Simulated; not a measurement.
# BaAg2Hf2, a composed functional: a self-consistent calculation at fixed positions

Program: an electronic-structure code (development build), plane waves with its own PAW datasets. The cell is a known structure type with other elements put in, at an estimated volume, with no exact symmetry. It was generated, and needn't be a real material.

## Input

Lengths are in Å, energies in eV and positions fractional. Keys for the starting density, mixing and convergence are left out.

```yaml
crystal:
  lattice:
    - [-0.01471727, 4.71423842, -0.03286732]
    - [4.71695054, -0.01471727, -0.02892986]
    - [2.38524917, 2.38853762, -5.43804419]
  atoms:
    - { symbol: Ba, position: [0.010312, 0.022985, 0.989976] }
    - { symbol: Ag, position: [0.727609, 0.249728, 0.519156] }
    - { symbol: Ag, position: [0.268697, 0.755947, 0.475286] }
    - { symbol: Hf, position: [0.338961, 0.378204, 0.251932] }
    - { symbol: Hf, position: [0.627687, 0.621263, 0.739754] }
kpoints:
  mp_grid: { grid: [4, 4, 4], shift: [0.0, 0.5, 0.5] }
magnetization:
  spin_polarized: false
scf:
  occupations: { method: fermi_dirac }
  lower_state_search: "off"
hamiltonian:
  pseudopotentials: { kind: paw }
  xc: { exchange: { rpw86: 0.42, pbe: 0.58 }, correlation: pbesol }
basis:
  ecutwfc: 420
```

## Result

- Free energy: -52749.3459 eV per cell, -10549.8692 eV per atom (its zero depends on the PAW datasets)
- Energy extrapolated to zero smearing: -52749.2435 eV per cell
- Valence electrons: 100
- k-points at the start of the run: 32
- Spin: not polarised

Electrons near each atom are the smooth valence density's integral over a sphere (radii in Å: Ba 1.40, Ag 1.40, Hf 1.40). The spheres may overlap, only waves up to 11 Å⁻¹ are summed, and the values aren't ionic charges.

| Atom | Electrons |
|---|---|
| Ba 1 | 7.46 |
| Ag 2 | 18.37 |
| Ag 3 | 18.35 |
| Hf 4 | 24.09 |
| Hf 5 | 24.10 |

Long-wave Fourier components of the smooth valence density, as its integral over the cell times exp(-iG·r), in electrons:

| h k l | d, Å | Re | Im |
|---|---|---|---|
| 0 0 1 | 5.406 | -27.5 | -0.18 |
| 1 0 1 | 4.344 | -26.4 | -4.20 |
| 0 1 1 | 4.343 | -18.5 | -1.24 |
| 0 1 0 | 4.303 | -24.0 | -0.87 |
| 1 0 0 | 4.299 | -24.0 | -3.11 |
| 1 -1 0 | 3.345 | 13.7 | 3.32 |
| 1 1 1 | 3.324 | 13.6 | 4.03 |
| 1 0 2 | 2.883 | 29.2 | 3.90 |
| 0 1 2 | 2.881 | 22.9 | 1.23 |
| 1 1 2 | 2.855 | 27.9 | 0.57 |
| 0 1 -1 | 2.847 | 23.2 | -1.09 |
| 1 -1 1 | 2.846 | 30.6 | 2.02 |
| 1 0 -1 | 2.844 | 36.3 | 1.69 |
| 1 -1 -1 | 2.843 | 20.5 | -0.14 |

This state isn't known to be the ground state.
